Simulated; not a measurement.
# Rb2TeCl6, a composed functional: a self-consistent calculation at fixed positions

Program: an electronic-structure code (development build), plane waves with its own PAW datasets. The cell matches entry 1010397 of the Crystallography Open Database, at 1.006 times its volume per atom.

## Input

Lengths are in Å, energies in eV and positions fractional. Keys for the starting density, mixing and convergence are left out.

```yaml
crystal:
  lattice:
    - [0.0, 5.121612, 5.121612]
    - [5.121612, 0.0, 5.121612]
    - [5.121612, 5.121612, 0.0]
  atoms:
    - { symbol: Rb, position: [0.25, 0.25, 0.25] }
    - { symbol: Rb, position: [0.75, 0.75, 0.75] }
    - { symbol: Te, position: [0.0, 0.0, 0.0] }
    - { symbol: Cl, position: [0.76, 0.24, 0.24] }
    - { symbol: Cl, position: [0.24, 0.76, 0.24] }
    - { symbol: Cl, position: [0.24, 0.76, 0.76] }
    - { symbol: Cl, position: [0.76, 0.24, 0.76] }
    - { symbol: Cl, position: [0.24, 0.24, 0.76] }
    - { symbol: Cl, position: [0.76, 0.76, 0.24] }
kpoints:
  mp_grid: { grid: [2, 2, 2], shift: [0, 0, 0] }
magnetization:
  spin_polarized: false
scf:
  occupations: { method: fermi_dirac }
hamiltonian:
  pseudopotentials: { kind: paw }
  xc: { preset: r2scan0, exx: 0.263 }
basis:
  ecutwfc: 500
```

## Result

The hybrid ran on the mesh above. Its free energy and density were then corrected to a 3×3×3 mesh, by adding the change that an r2SCAN run showed between the two meshes.

- Free energy: -20062.9476 eV per cell, -2229.2164 eV per atom (its zero depends on the PAW datasets)
- Valence electrons: 76
- k-points at the start of the run: 3
- Spin: not polarised

Electrons near each atom are the smooth valence density's integral over a sphere (radii in Å: Rb 1.40, Te 1.40, Cl 1.28). The spheres may overlap, only waves up to 11 Å⁻¹ are summed, and the values aren't ionic charges.

| Atom | Electrons |
|---|---|
| Rb 1 | 7.43 |
| Rb 2 | 7.43 |
| Te 3 | 13.98 |
| Cl 4 | 6.25 |
| Cl 5 | 6.25 |
| Cl 6 | 6.25 |
| Cl 7 | 6.25 |
| Cl 8 | 6.25 |
| Cl 9 | 6.25 |

Long-wave Fourier components of the smooth valence density, as its integral over the cell times exp(-iG·r), in electrons:

| h k l | d, Å | Re | Im |
|---|---|---|---|
| 0 0 1 | 5.914 | 15.5 | 0.00 |
| 0 1 0 | 5.914 | 15.5 | 0.00 |
| 1 0 0 | 5.914 | 15.5 | 0.00 |
| 1 1 1 | 5.914 | 15.5 | 0.00 |
| 0 1 1 | 5.122 | 10.8 | 0.00 |
| 1 0 1 | 5.122 | 10.8 | 0.00 |
| 1 1 0 | 5.122 | 10.8 | 0.00 |
| 0 1 -1 | 3.622 | 12.0 | 0.00 |
| 1 0 -1 | 3.622 | 12.0 | 0.00 |
| 1 1 2 | 3.622 | 12.0 | 0.00 |
| 1 2 1 | 3.622 | 12.0 | 0.00 |
| 1 -1 0 | 3.622 | 12.0 | 0.00 |
| 2 1 1 | 3.622 | 12.0 | 0.00 |
| 0 1 2 | 3.088 | 8.93 | 0.00 |

This state isn't known to be the ground state.
